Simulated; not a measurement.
# Cd2C2N4Pd6Nd2, PBE: a self-consistent calculation at fixed positions

Program: an electronic-structure code (development build), plane waves with its own PAW datasets. The cell is a stack of two films. It was generated, and needn't be a real material.

## Input

Lengths are in Å, energies in eV and positions fractional. Keys for the starting density, mixing and convergence are left out.

```yaml
crystal:
  lattice:
    - [3.876569, 0.098498, -0.068487]
    - [-0.142743, -5.706141, 0.162583]
    - [-0.221001, -0.36202, 12.577352]
  atoms:
    - { symbol: Cd, position: [0.246703, 0.412431, 0.091334] }
    - { symbol: Cd, position: [0.771854, 0.180381, 0.298712] }
    - { symbol: C, position: [0.767284, 0.902389, 0.099217] }
    - { symbol: C, position: [0.254774, 0.691323, 0.291604] }
    - { symbol: "N", position: [0.753947, 0.693901, 0.064972] }
    - { symbol: "N", position: [0.256119, 0.465207, 0.271145] }
    - { symbol: "N", position: [0.768915, 0.126617, 0.130679] }
    - { symbol: "N", position: [0.241989, 0.901695, 0.330345] }
    - { symbol: Pd, position: [0.255793, 0.321096, 0.502898] }
    - { symbol: Pd, position: [0.245552, 0.823962, 0.767214] }
    - { symbol: Pd, position: [0.248064, 0.820376, 0.498116] }
    - { symbol: Pd, position: [0.246356, 0.330689, 0.76488] }
    - { symbol: Pd, position: [0.768422, 0.577085, 0.63426] }
    - { symbol: Pd, position: [0.749106, 0.066169, 0.901737] }
    - { symbol: Nd, position: [0.746446, 0.08379, 0.631836] }
    - { symbol: Nd, position: [0.743505, 0.57877, 0.901778] }
kpoints:
  mp_grid: { grid: [5, 3, 2], shift: [0.0, 0.5, 0.5] }
magnetization:
  spin_polarized: false
scf:
  occupations: { method: fermi_dirac }
  lower_state_search: "off"
hamiltonian:
  pseudopotentials: { kind: paw }
  xc: pbe
basis:
  ecutwfc: 420
```

## Result

- Free energy: -75042.4869 eV per cell, -4690.1554 eV per atom (its zero depends on the PAW datasets)
- Energy extrapolated to zero smearing: -75041.8666 eV per cell
- Valence electrons: 204
- k-points at the start of the run: 15
- Spin: not polarised

Electrons near each atom are the smooth valence density's integral over a sphere (radii in Å: Cd 1.40, C 1.06, N 1.02, Pd 1.40, Nd 1.40). The spheres may overlap, only waves up to 11 Å⁻¹ are summed, and the values aren't ionic charges.

| Atom | Electrons |
|---|---|
| Cd 1 | 18.67 |
| Cd 2 | 18.59 |
| C 3 | 4.63 |
| C 4 | 4.59 |
| N 5 | 5.23 |
| N 6 | 5.06 |
| N 7 | 5.03 |
| N 8 | 5.08 |
| Pd 9 | 17.16 |
| Pd 10 | 17.30 |
| Pd 11 | 17.21 |
| Pd 12 | 17.27 |
| Pd 13 | 17.22 |
| Pd 14 | 17.15 |
| Nd 15 | 11.67 |
| Nd 16 | 11.73 |

Long-wave Fourier components of the smooth valence density, as its integral over the cell times exp(-iG·r), in electrons:

| h k l | d, Å | Re | Im |
|---|---|---|---|
| 0 0 1 | 12.557 | -9.62 | 26.0 |
| 0 0 2 | 6.278 | -6.39 | -5.54 |
| 0 1 0 | 5.694 | -5.52 | -16.5 |
| 0 1 1 | 5.298 | -21.4 | -5.06 |
| 0 1 -1 | 5.080 | 10.3 | -2.29 |
| 0 1 2 | 4.340 | -4.60 | 31.8 |
| 0 0 3 | 4.186 | -9.23 | 0.13 |
| 0 1 -2 | 4.105 | -6.89 | -15.5 |
| 1 0 0 | 3.871 | 4.59 | -10.7 |
| 1 0 -1 | 3.734 | -1.07 | 22.7 |
| 1 0 1 | 3.666 | -0.10 | 20.0 |
| 0 1 3 | 3.466 | 3.06 | 11.0 |
| 1 0 -2 | 3.345 | -0.72 | -1.74 |
| 0 1 -3 | 3.286 | -5.00 | -13.3 |

This state isn't known to be the ground state.
